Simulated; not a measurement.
# Yb2Ni2Al4, r2SCAN: a self-consistent calculation at fixed positions

Program: an electronic-structure code (development build), plane waves with its own PAW datasets. The cell is strained, with displaced atoms. It was generated, and needn't be a real material.

## Input

Lengths are in Å, energies in eV and positions fractional. Keys for the starting density, mixing and convergence are left out.

```yaml
crystal:
  lattice:
    - [3.951134, -0.004416, -0.001636]
    - [1.980972, -4.838259, 0.00252]
    - [0.002763, 0.004606, -6.684951]
  atoms:
    - { symbol: Yb, position: [0.458178, 0.118902, 0.728288] }
    - { symbol: Yb, position: [0.509966, 0.935045, 0.239256] }
    - { symbol: Ni, position: [0.734463, 0.595422, 0.727345] }
    - { symbol: Ni, position: [0.273778, 0.465662, 0.273572] }
    - { symbol: Al, position: [0.175016, 0.696222, 0.977728] }
    - { symbol: Al, position: [0.802739, 0.328072, 0.43759] }
    - { symbol: Al, position: [0.75875, 0.295781, 0.05154] }
    - { symbol: Al, position: [0.193845, 0.698987, 0.52718] }
kpoints:
  mp_grid: { grid: [5, 4, 3], shift: [0.0, 0.0, 0.0] }
magnetization:
  spin_polarized: false
scf:
  occupations: { method: fermi_dirac }
  lower_state_search: standard
hamiltonian:
  pseudopotentials: { kind: paw }
  xc: r2scan
basis:
  ecutwfc: 500
```

## Result

- Free energy: -41466.1706 eV per cell, -5183.2713 eV per atom (its zero depends on the PAW datasets)
- Energy extrapolated to zero smearing: -41466.0341 eV per cell
- Valence electrons: 96
- k-points at the start of the run: 31
- Spin: not polarised

Electrons near each atom are the smooth valence density's integral over a sphere (radii in Å: Yb 1.40, Ni 1.38, Al 1.40). The spheres may overlap, only waves up to 11 Å⁻¹ are summed, and the values aren't ionic charges.

| Atom | Electrons |
|---|---|
| Yb 1 | 22.21 |
| Yb 2 | 22.30 |
| Ni 3 | 17.96 |
| Ni 4 | 18.41 |
| Al 5 | 2.34 |
| Al 6 | 2.61 |
| Al 7 | 2.39 |
| Al 8 | 2.73 |

Long-wave Fourier components of the smooth valence density, as its integral over the cell times exp(-iG·r), in electrons:

| h k l | d, Å | Re | Im |
|---|---|---|---|
| 0 0 1 | 6.685 | -6.37 | -1.04 |
| 0 1 0 | 4.836 | 2.14 | -0.01 |
| 0 1 -1 | 3.921 | -3.82 | 2.49 |
| 0 1 1 | 3.916 | 10.8 | 0.31 |
| 1 1 0 | 3.661 | -38.2 | 4.46 |
| 1 0 0 | 3.655 | -38.3 | -3.39 |
| 0 0 2 | 3.342 | -59.0 | -6.88 |
| 1 1 1 | 3.211 | 14.4 | -6.49 |
| 1 1 -1 | 3.210 | -9.99 | 3.58 |
| 1 0 1 | 3.209 | -20.1 | 2.23 |
| 1 0 -1 | 3.205 | 23.1 | -0.55 |
| 0 1 -2 | 2.751 | -3.94 | 5.54 |
| 0 1 2 | 2.748 | -2.06 | -5.98 |
| 1 2 0 | 2.501 | -1.48 | -2.54 |

This state isn't known to be the ground state.
